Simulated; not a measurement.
# B6K2H6Sn, a composed functional: a self-consistent calculation at fixed positions

Program: an electronic-structure code (development build), plane waves with its own PAW datasets. The cell is a crystal's, with a point defect. It was generated, and needn't be a real material.

## Input

Lengths are in Å, energies in eV and positions fractional. Keys for the starting density, mixing and convergence are left out.

```yaml
crystal:
  lattice:
    - [0.120769, 4.649795, 4.584057]
    - [4.77239, -0.002468, 4.707294]
    - [4.812534, 4.813176, -0.042612]
  atoms:
    - { symbol: B, position: [0.858121, 0.136088, 0.143674] }
    - { symbol: B, position: [0.134075, 0.869049, 0.129209] }
    - { symbol: B, position: [0.140697, 0.866044, 0.859113] }
    - { symbol: B, position: [0.868818, 0.129009, 0.866155] }
    - { symbol: B, position: [0.139262, 0.135534, 0.860733] }
    - { symbol: B, position: [0.861169, 0.872708, 0.136406] }
    - { symbol: K, position: [0.259589, 0.25591, 0.240493] }
    - { symbol: K, position: [0.745619, 0.754901, 0.749209] }
    - { symbol: H, position: [0.747072, 0.254546, 0.262168] }
    - { symbol: H, position: [0.259911, 0.734656, 0.259949] }
    - { symbol: H, position: [0.257044, 0.747551, 0.747677] }
    - { symbol: H, position: [0.738559, 0.257335, 0.747759] }
    - { symbol: H, position: [0.260534, 0.251904, 0.74188] }
    - { symbol: H, position: [0.759136, 0.740841, 0.2552] }
    - { symbol: Sn, position: [0.471728, 0.562835, 0.491428] }
kpoints:
  mp_grid: { grid: [4, 4, 3], shift: [0.0, 0.5, 0.0] }
magnetization:
  spin_polarized: false
scf:
  occupations: { method: fermi_dirac }
  lower_state_search: "off"
hamiltonian:
  pseudopotentials: { kind: paw }
  xc: { exchange: r2scan, correlation: pbe }
basis:
  ecutwfc: 500
```

## Result

- Free energy: -10157.9902 eV per cell, -677.1993 eV per atom (its zero depends on the PAW datasets)
- Energy extrapolated to zero smearing: -10157.8897 eV per cell
- Valence electrons: 56
- k-points at the start of the run: 24
- Spin: not polarised

Electrons near each atom are the smooth valence density's integral over a sphere (radii in Å: B 1.15, K 1.40, H 0.66, Sn 1.40). The spheres may overlap, only waves up to 11 Å⁻¹ are summed, and the values aren't ionic charges.

| Atom | Electrons |
|---|---|
| B 1 | 3.40 |
| B 2 | 3.40 |
| B 3 | 3.49 |
| B 4 | 3.44 |
| B 5 | 3.47 |
| B 6 | 3.55 |
| K 7 | 7.80 |
| K 8 | 7.80 |
| H 9 | 0.84 |
| H 10 | 0.79 |
| H 11 | 0.90 |
| H 12 | 0.80 |
| H 13 | 0.86 |
| H 14 | 0.88 |
| Sn 15 | 12.16 |

Long-wave Fourier components of the smooth valence density, as its integral over the cell times exp(-iG·r), in electrons:

| h k l | d, Å | Re | Im |
|---|---|---|---|
| 0 0 1 | 5.532 | -1.99 | -0.56 |
| 0 1 0 | 5.472 | -1.06 | 4.32 |
| 1 1 1 | 5.465 | -1.63 | 1.83 |
| 1 0 0 | 5.282 | -2.72 | -2.04 |
| 0 1 1 | 4.729 | 6.72 | -3.49 |
| 1 0 1 | 4.728 | 7.37 | 2.17 |
| 1 1 0 | 4.664 | 7.25 | -1.59 |
| 1 1 2 | 3.403 | 21.2 | -0.75 |
| 0 1 -1 | 3.381 | 20.3 | -4.63 |
| 1 2 1 | 3.351 | 19.5 | -5.01 |
| 1 0 -1 | 3.291 | 20.0 | 0.60 |
| 1 -1 0 | 3.288 | 18.9 | 4.81 |
| 2 1 1 | 3.263 | 20.3 | -0.23 |
| 1 0 2 | 2.899 | -6.59 | -2.34 |

This state isn't known to be the ground state.
